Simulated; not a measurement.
# Pt4P8, r2SCAN: a self-consistent calculation at fixed positions

Program: an electronic-structure code (development build), plane waves with its own PAW datasets. The cell matches entry 5910111 of the Crystallography Open Database, at 0.991 times its volume per atom.

## Input

Lengths are in Å, energies in eV and positions fractional. Keys for the starting density, mixing and convergence are left out.

```yaml
crystal:
  lattice:
    - [5.66235287, 0.0, 0.0]
    - [0.0, 5.66235287, 0.0]
    - [0.0, 0.0, 5.66235287]
  atoms:
    - { symbol: Pt, position: [0.0, 0.0, 0.0] }
    - { symbol: Pt, position: [0.5, 0.0, 0.5] }
    - { symbol: Pt, position: [0.5, 0.5, 0.0] }
    - { symbol: Pt, position: [0.0, 0.5, 0.5] }
    - { symbol: P, position: [0.384, 0.384, 0.384] }
    - { symbol: P, position: [0.116, 0.616, 0.884] }
    - { symbol: P, position: [0.884, 0.116, 0.616] }
    - { symbol: P, position: [0.616, 0.884, 0.116] }
    - { symbol: P, position: [0.616, 0.616, 0.616] }
    - { symbol: P, position: [0.884, 0.384, 0.116] }
    - { symbol: P, position: [0.116, 0.884, 0.384] }
    - { symbol: P, position: [0.384, 0.116, 0.884] }
kpoints:
  mp_grid: { grid: [3, 3, 3], shift: [0.0, 0.0, 0.0] }
magnetization:
  spin_polarized: false
scf:
  occupations: { method: fermi_dirac }
  lower_state_search: "off"
hamiltonian:
  pseudopotentials: { kind: paw }
  xc: r2scan
basis:
  ecutwfc: 500
```

## Result

- Free energy: -56229.4869 eV per cell, -4685.7906 eV per atom (its zero depends on the PAW datasets)
- Energy extrapolated to zero smearing: -56229.4867 eV per cell
- Valence electrons: 112
- k-points at the start of the run: 4
- Spin: not polarised

Electrons near each atom are the smooth valence density's integral over a sphere (radii in Å: Pt 1.40, P 1.39). The spheres may overlap, only waves up to 11 Å⁻¹ are summed, and the values aren't ionic charges.

| Atom | Electrons |
|---|---|
| Pt 1 | 17.56 |
| Pt 2 | 17.56 |
| Pt 3 | 17.56 |
| Pt 4 | 17.56 |
| P 5 | 4.99 |
| P 6 | 4.99 |
| P 7 | 4.99 |
| P 8 | 4.99 |
| P 9 | 4.99 |
| P 10 | 4.99 |
| P 11 | 4.99 |
| P 12 | 4.99 |

Long-wave Fourier components of the smooth valence density, as the integral over the cell of the density times exp(-iG·r), in electrons:

| h k l | d, Å | Re | Im |
|---|---|---|---|
| 1 1 1 | 3.269 | 39.7 | 0.00 |
| 1 1 -1 | 3.269 | 39.7 | 0.00 |
| 1 -1 1 | 3.269 | 39.7 | 0.00 |
| 1 -1 -1 | 3.269 | 39.7 | 0.00 |
| 0 0 2 | 2.831 | 42.6 | 0.00 |
| 0 2 0 | 2.831 | 42.6 | 0.00 |
| 2 0 0 | 2.831 | 42.6 | 0.00 |
| 0 2 1 | 2.532 | 5.78 | 0.00 |
| 0 2 -1 | 2.532 | -5.78 | 0.00 |
| 1 0 2 | 2.532 | 5.78 | 0.00 |
| 1 0 -2 | 2.532 | -5.78 | 0.00 |
| 2 1 0 | 2.532 | 5.78 | 0.00 |
| 2 -1 0 | 2.532 | -5.78 | 0.00 |
| 1 1 2 | 2.312 | -3.08 | 0.00 |

This state isn't known to be the ground state.
